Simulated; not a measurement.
# Ba2GeN2, PBE: a self-consistent calculation at fixed positions

Program: an electronic-structure code (development build), plane waves with its own PAW datasets. The cell is a known structure type with other elements put in, at an estimated volume. It was generated, and needn't be a real material.

## Input

Lengths are in Å, energies in eV and positions fractional. Keys for the starting density, mixing and convergence are left out.

```yaml
crystal:
  lattice:
    - [0.0, 4.212203, 0.0]
    - [4.212203, 0.0, 0.0]
    - [2.106101, 2.106101, -6.622147]
  atoms:
    - { symbol: Ba, position: [0.3443, 0.3443, 0.3114] }
    - { symbol: Ba, position: [0.6557, 0.6557, 0.6886] }
    - { symbol: Ge, position: [0.0, 0.0, 0.0] }
    - { symbol: "N", position: [0.1411, 0.1411, 0.7178] }
    - { symbol: "N", position: [0.8589, 0.8589, 0.2822] }
kpoints:
  mp_grid: { grid: [5, 5, 3], shift: [0.0, 0.0, 0.5] }
magnetization:
  spin_polarized: false
scf:
  occupations: { method: fermi_dirac }
  lower_state_search: "off"
hamiltonian:
  pseudopotentials: { kind: paw }
  xc: pbe
basis:
  ecutwfc: 420
```

## Result

- Free energy: -16963.6999 eV per cell, -3392.7400 eV per atom (its zero depends on the PAW datasets)
- Energy extrapolated to zero smearing: -16963.6630 eV per cell
- Valence electrons: 44
- k-points at the start of the run: 24
- Spin: not polarised

Electrons near each atom are the smooth valence density's integral over a sphere (radii in Å: Ba 1.40, Ge 1.40, N 1.02). The spheres may overlap, only waves up to 11 Å⁻¹ are summed, and the values aren't ionic charges.

| Atom | Electrons |
|---|---|
| Ba 1 | 7.40 |
| Ba 2 | 7.40 |
| Ge 3 | 13.39 |
| N 4 | 4.71 |
| N 5 | 4.71 |

Long-wave Fourier components of the smooth valence density, as its integral over the cell times exp(-iG·r), in electrons:

| h k l | d, Å | Re | Im |
|---|---|---|---|
| 0 0 1 | 6.622 | 5.03 | 0.00 |
| 0 1 0 | 4.014 | 10.4 | 0.00 |
| 1 0 0 | 4.014 | 10.4 | 0.00 |
| 0 1 1 | 4.014 | 10.4 | 0.00 |
| 1 0 1 | 4.014 | 10.4 | 0.00 |
| 0 0 2 | 3.311 | -2.69 | 0.00 |
| 0 1 2 | 3.048 | 10.3 | 0.00 |
| 0 1 -1 | 3.048 | 10.3 | 0.00 |
| 1 0 2 | 3.048 | 10.3 | 0.00 |
| 1 0 -1 | 3.048 | 10.3 | 0.00 |
| 1 1 1 | 2.978 | 23.2 | 0.00 |
| 1 -1 0 | 2.978 | 23.2 | 0.00 |
| 1 1 0 | 2.716 | 5.53 | 0.00 |
| 1 1 2 | 2.716 | 5.53 | 0.00 |

This state isn't known to be the ground state.
